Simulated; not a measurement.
# Bi4I4S4, PBE: a self-consistent calculation at fixed positions

Program: an electronic-structure code (development build), plane waves with its own PAW datasets. The cell is a slab in vacuum. It was generated, and needn't be a real material.

## Input

Lengths are in Å, energies in eV and positions fractional. Keys for the starting density, mixing and convergence are left out.

```yaml
crystal:
  lattice:
    - [4.256218, 0.0, 0.0]
    - [-0.007098, -10.416944, 0.0]
    - [0.0, 0.0, 25.64301335]
  atoms:
    - { symbol: Bi, position: [0.219357, 0.120959, 0.37173561] }
    - { symbol: Bi, position: [0.680097, 0.893567, 0.63005513] }
    - { symbol: Bi, position: [0.305021, 0.390127, 0.54387751] }
    - { symbol: Bi, position: [0.732768, 0.606316, 0.47011935] }
    - { symbol: I, position: [0.16547, 0.806734, 0.50386572] }
    - { symbol: I, position: [0.768056, 0.166286, 0.51530665] }
    - { symbol: I, position: [0.301332, 0.696076, 0.3314743] }
    - { symbol: I, position: [0.702841, 0.30845, 0.6685257] }
    - { symbol: S, position: [0.25349, 0.077551, 0.61101078] }
    - { symbol: S, position: [0.809183, 0.946674, 0.39857431] }
    - { symbol: S, position: [0.299391, 0.467568, 0.43973244] }
    - { symbol: S, position: [0.676502, 0.54081, 0.56107108] }
kpoints:
  mp_grid: { grid: [4, 2, 1], shift: [0.5, 0.5, 0.0] }
magnetization:
  spin_polarized: false
scf:
  occupations: { method: fermi_dirac }
  lower_state_search: "off"
hamiltonian:
  pseudopotentials: { kind: paw }
  xc: pbe
efield:
  axis: 3
  dipole_correction: true
basis:
  ecutwfc: 420
```

## Result

- Free energy: -83243.2280 eV per cell, -6936.9357 eV per atom (its zero depends on the PAW datasets)
- Energy extrapolated to zero smearing: -83243.0933 eV per cell
- Valence electrons: 152
- k-points at the start of the run: 4
- Spin: not polarised

Electrons near each atom are the smooth valence density's integral over a sphere (radii in Å: Bi 1.40, I 1.40, S 1.32). The spheres may overlap, only waves up to 11 Å⁻¹ are summed, and the values aren't ionic charges.

| Atom | Electrons |
|---|---|
| Bi 1 | 12.58 |
| Bi 2 | 12.57 |
| Bi 3 | 12.80 |
| Bi 4 | 12.82 |
| I 5 | 15.08 |
| I 6 | 15.04 |
| I 7 | 14.96 |
| I 8 | 14.98 |
| S 9 | 4.95 |
| S 10 | 4.97 |
| S 11 | 5.26 |
| S 12 | 5.53 |

Long-wave Fourier components of the smooth valence density, as its integral over the cell times exp(-iG·r), in electrons:

| h k l | d, Å | Re | Im |
|---|---|---|---|
| 0 0 1 | 25.643 | -120 | 3.71 |
| 0 0 2 | 12.822 | 50.4 | -6.37 |
| 0 1 0 | 10.417 | 1.13 | -0.37 |
| 0 1 1 | 9.651 | 20.7 | 0.15 |
| 0 1 -1 | 9.651 | -19.8 | -0.62 |
| 0 0 3 | 8.548 | 0.64 | 7.63 |
| 0 1 2 | 8.085 | -25.6 | 1.30 |
| 0 1 -2 | 8.085 | 13.8 | 2.31 |
| 0 1 3 | 6.608 | 17.0 | -3.41 |
| 0 1 -3 | 6.608 | 12.2 | -4.10 |
| 0 0 4 | 6.411 | -3.45 | -8.02 |
| 0 1 4 | 5.460 | -12.7 | 5.06 |
| 0 1 -4 | 5.460 | -28.5 | 5.60 |
| 0 2 0 | 5.208 | -16.3 | -3.95 |

This state isn't known to be the ground state.
